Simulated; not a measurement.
# Ta2F7SrLi2, r2SCAN: a self-consistent calculation at fixed positions

Program: an electronic-structure code (development build), plane waves with its own PAW datasets. The cell is a known structure type with other elements put in, at an estimated volume, with no exact symmetry. It was generated, and needn't be a real material.

## Input

Lengths are in Å, energies in eV and positions fractional. Keys for the starting density, mixing and convergence are left out.

```yaml
crystal:
  lattice:
    - [0.02429034, 4.00201329, -0.16557538]
    - [4.21466601, 0.02429034, 0.0828552]
    - [1.92859073, 2.39461312, -9.89560818]
  atoms:
    - { symbol: Ta, position: [0.359209, 0.414767, 0.237755] }
    - { symbol: Ta, position: [0.643338, 0.649095, 0.76333] }
    - { symbol: F, position: [0.319269, 0.250706, 0.443919] }
    - { symbol: F, position: [0.690156, 0.688993, 0.565821] }
    - { symbol: F, position: [0.552178, 0.112474, 0.811022] }
    - { symbol: F, position: [0.109387, 0.514381, 0.814651] }
    - { symbol: F, position: [0.447902, 0.942688, 0.188744] }
    - { symbol: F, position: [0.915487, 0.398022, 0.203318] }
    - { symbol: Sr, position: [0.024018, 0.965068, 0.006766] }
    - { symbol: F, position: [0.543731, 0.511152, 0.988195] }
    - { symbol: Li, position: [0.75124, 0.201418, 0.487073] }
    - { symbol: Li, position: [0.234414, 0.697253, 0.502125] }
kpoints:
  mp_grid: { grid: [5, 4, 2], shift: [0.5, 0.5, 0.5] }
magnetization:
  spin_polarized: false
scf:
  occupations: { method: gaussian, width: 0.0147 }
  lower_state_search: "off"
hamiltonian:
  pseudopotentials: { kind: paw }
  xc: r2scan
basis:
  ecutwfc: 500
```

## Result

- Free energy: -29526.2605 eV per cell, -2460.5217 eV per atom (its zero depends on the PAW datasets)
- Energy extrapolated to zero smearing: -29526.2594 eV per cell
- Valence electrons: 91
- k-points at the start of the run: 20
- Spin: not polarised

Electrons near each atom are the smooth valence density's integral over a sphere (radii in Å: Ta 1.40, F 0.96, Sr 1.40, Li 1.40). The spheres may overlap, only waves up to 11 Å⁻¹ are summed, and the values aren't ionic charges.

| Atom | Electrons |
|---|---|
| Ta 1 | 11.48 |
| Ta 2 | 11.34 |
| F 3 | 6.77 |
| F 4 | 6.79 |
| F 5 | 6.78 |
| F 6 | 6.79 |
| F 7 | 6.77 |
| F 8 | 6.84 |
| Sr 9 | 8.00 |
| F 10 | 6.74 |
| Li 11 | 2.91 |
| Li 12 | 2.84 |

Long-wave Fourier components of the smooth valence density, as its integral over the cell times exp(-iG·r), in electrons:

| h k l | d, Å | Re | Im |
|---|---|---|---|
| 0 0 1 | 9.824 | 9.23 | 0.07 |
| 0 0 2 | 4.912 | -11.1 | 1.41 |
| 0 1 0 | 4.152 | -15.7 | -0.91 |
| 0 1 1 | 4.085 | -13.0 | -0.09 |
| 1 0 1 | 3.975 | -12.1 | -0.91 |
| 1 0 0 | 3.853 | -16.2 | -0.01 |
| 0 1 -1 | 3.608 | 13.9 | 2.05 |
| 1 0 2 | 3.538 | 13.5 | -0.36 |
| 0 1 2 | 3.480 | 17.8 | 0.50 |
| 1 0 -1 | 3.293 | 14.1 | 1.35 |
| 0 0 3 | 3.275 | -21.1 | 2.18 |
| 0 1 -2 | 2.932 | -0.32 | 3.90 |
| 1 0 3 | 2.920 | 4.36 | 2.34 |
| 1 1 1 | 2.918 | 8.86 | -3.76 |

This state isn't known to be the ground state.
